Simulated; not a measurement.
# Te4Zn4, PBE: a self-consistent calculation at fixed positions

Program: an electronic-structure code (development build), plane waves with its own PAW datasets. The cell is a crystal's, with a point defect. It was generated, and needn't be a real material.

## Input

Lengths are in Å, energies in eV and positions fractional. Keys for the starting density, mixing and convergence are left out.

```yaml
crystal:
  lattice:
    - [-3.034449, 2.923322, 6.025181]
    - [3.034897, -3.163318, 6.145403]
    - [3.039417, 3.048064, -0.059887]
  atoms:
    - { symbol: Te, position: [0.051173, 0.981479, 0.029474] }
    - { symbol: Zn, position: [0.985231, 0.543324, 0.53941] }
    - { symbol: Zn, position: [0.471469, 0.018394, 0.510975] }
    - { symbol: Zn, position: [0.524458, 0.465531, 0.970913] }
    - { symbol: Te, position: [0.251112, 0.208517, 0.056347] }
    - { symbol: Te, position: [0.249356, 0.731201, 0.531736] }
    - { symbol: Zn, position: [0.73051, 0.290015, 0.526358] }
    - { symbol: Te, position: [0.733746, 0.752216, 0.97189] }
kpoints:
  mp_grid: { grid: [3, 3, 4], shift: [0.0, 0.0, 0.0] }
magnetization:
  spin_polarized: false
scf:
  occupations: { method: fermi_dirac }
  lower_state_search: "off"
hamiltonian:
  pseudopotentials: { kind: paw }
  xc: pbe
basis:
  ecutwfc: 420
```

## Result

- Free energy: -41194.4593 eV per cell, -5149.3074 eV per atom (its zero depends on the PAW datasets)
- Energy extrapolated to zero smearing: -41194.4005 eV per cell
- Valence electrons: 112
- k-points at the start of the run: 19
- Spin: not polarised

Electrons near each atom are the smooth valence density's integral over a sphere (radii in Å: Te 1.40, Zn 1.40). The spheres may overlap, only waves up to 11 Å⁻¹ are summed, and the values aren't ionic charges.

| Atom | Electrons |
|---|---|
| Te 1 | 14.08 |
| Zn 2 | 10.97 |
| Zn 3 | 10.99 |
| Zn 4 | 10.97 |
| Te 5 | 14.13 |
| Te 6 | 14.05 |
| Zn 7 | 10.92 |
| Te 8 | 14.04 |

Long-wave Fourier components of the smooth valence density, as its integral over the cell times exp(-iG·r), in electrons:

| h k l | d, Å | Re | Im |
|---|---|---|---|
| 0 1 0 | 7.112 | 3.06 | 4.95 |
| 1 0 0 | 6.928 | -0.21 | -6.93 |
| 1 1 0 | 6.082 | 0.11 | -5.27 |
| 0 0 1 | 4.303 | 3.70 | 4.66 |
| 1 -1 0 | 4.296 | 3.84 | -19.0 |
| 0 1 -1 | 3.712 | 13.9 | 3.78 |
| 1 2 0 | 3.707 | -9.64 | -6.53 |
| 1 0 -1 | 3.679 | 7.28 | 3.33 |
| 0 1 1 | 3.653 | 1.35 | -9.75 |
| 1 0 1 | 3.633 | -4.85 | -1.30 |
| 2 1 0 | 3.628 | 0.72 | -3.20 |
| 1 1 -1 | 3.560 | -0.86 | -8.38 |
| 0 2 0 | 3.556 | -3.05 | -3.66 |
| 1 1 1 | 3.468 | -4.08 | -3.82 |

This state isn't known to be the ground state.
